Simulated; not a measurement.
# O8Te2H4Na2, PBE: a self-consistent calculation at fixed positions

Program: an electronic-structure code (development build), plane waves with its own PAW datasets. The cell is a known structure type with other elements put in, then strained and with its atoms displaced. It was generated, and needn't be a real material.

## Input

Lengths are in Å, energies in eV and positions fractional. Keys for the starting density, mixing and convergence are left out.

```yaml
crystal:
  lattice:
    - [0.072539, 5.280698, 3.548225]
    - [0.015715, -5.298369, 3.574266]
    - [5.619524, 0.037588, -3.495439]
  atoms:
    - { symbol: O, position: [0.274949, 0.047829, 0.061892] }
    - { symbol: O, position: [0.989383, 0.216051, 0.941301] }
    - { symbol: O, position: [0.966763, 0.242167, 0.440787] }
    - { symbol: O, position: [0.790118, 0.529804, 0.553288] }
    - { symbol: Te, position: [0.990855, 0.9966, 0.988926] }
    - { symbol: Te, position: [0.747343, 0.246245, 0.487358] }
    - { symbol: H, position: [0.277358, 0.914393, 0.915407] }
    - { symbol: H, position: [0.009942, 0.364752, 0.084577] }
    - { symbol: H, position: [0.108072, 0.246036, 0.587748] }
    - { symbol: H, position: [0.662861, 0.518558, 0.417796] }
    - { symbol: Na, position: [0.506541, 0.518705, 0.999481] }
    - { symbol: Na, position: [0.271818, 0.776062, 0.499562] }
    - { symbol: O, position: [0.98143, 0.042898, 0.230592] }
    - { symbol: O, position: [0.79746, 0.743057, 0.767864] }
    - { symbol: O, position: [0.500153, 0.055903, 0.270553] }
    - { symbol: O, position: [0.766103, 0.211351, 0.712813] }
kpoints:
  mp_grid: { grid: [4, 4, 3], shift: [0.5, 0.5, 0.0] }
magnetization:
  spin_polarized: false
scf:
  occupations: { method: fermi_dirac }
  lower_state_search: "off"
hamiltonian:
  pseudopotentials: { kind: paw }
  xc: pbe
basis:
  ecutwfc: 420
```

## Result

- Free energy: -21486.8883 eV per cell, -1342.9305 eV per atom (its zero depends on the PAW datasets)
- Energy extrapolated to zero smearing: -21486.8444 eV per cell
- Valence electrons: 102
- k-points at the start of the run: 24
- Spin: not polarised

Electrons near each atom are the smooth valence density's integral over a sphere (radii in Å: O 0.95, Te 1.40, H 0.66, Na 1.40). The spheres may overlap, only waves up to 11 Å⁻¹ are summed, and the values aren't ionic charges.

| Atom | Electrons |
|---|---|
| O 1 | 6.21 |
| O 2 | 6.37 |
| O 3 | 6.39 |
| O 4 | 6.27 |
| Te 5 | 19.59 |
| Te 6 | 19.77 |
| H 7 | 0.79 |
| H 8 | 0.84 |
| H 9 | 0.75 |
| H 10 | 1.01 |
| Na 11 | 8.17 |
| Na 12 | 8.17 |
| O 13 | 6.21 |
| O 14 | 6.26 |
| O 15 | 6.33 |
| O 16 | 6.20 |

Long-wave Fourier components of the smooth valence density, as its integral over the cell times exp(-iG·r), in electrons:

| h k l | d, Å | Re | Im |
|---|---|---|---|
| 0 0 1 | 5.662 | -0.79 | -0.44 |
| 1 -1 0 | 5.289 | 0.23 | 1.10 |
| 1 0 0 | 5.284 | 18.0 | 18.4 |
| 0 1 0 | 5.278 | 19.1 | -19.5 |
| 0 1 -1 | 5.217 | 20.2 | 17.3 |
| 1 0 -1 | 5.173 | 17.7 | -19.9 |
| 1 -1 1 | 3.886 | 40.5 | 3.16 |
| 1 -1 -1 | 3.845 | 40.5 | -0.89 |
| 1 1 -1 | 3.561 | 0.90 | 1.33 |
| 1 0 1 | 3.216 | -6.37 | -9.24 |
| 0 1 1 | 3.204 | 6.38 | -5.79 |
| 0 1 -2 | 3.163 | -8.27 | -8.47 |
| 1 0 -2 | 3.142 | 9.23 | -8.35 |
| 2 -1 0 | 3.054 | 11.4 | 9.93 |

This state isn't known to be the ground state.
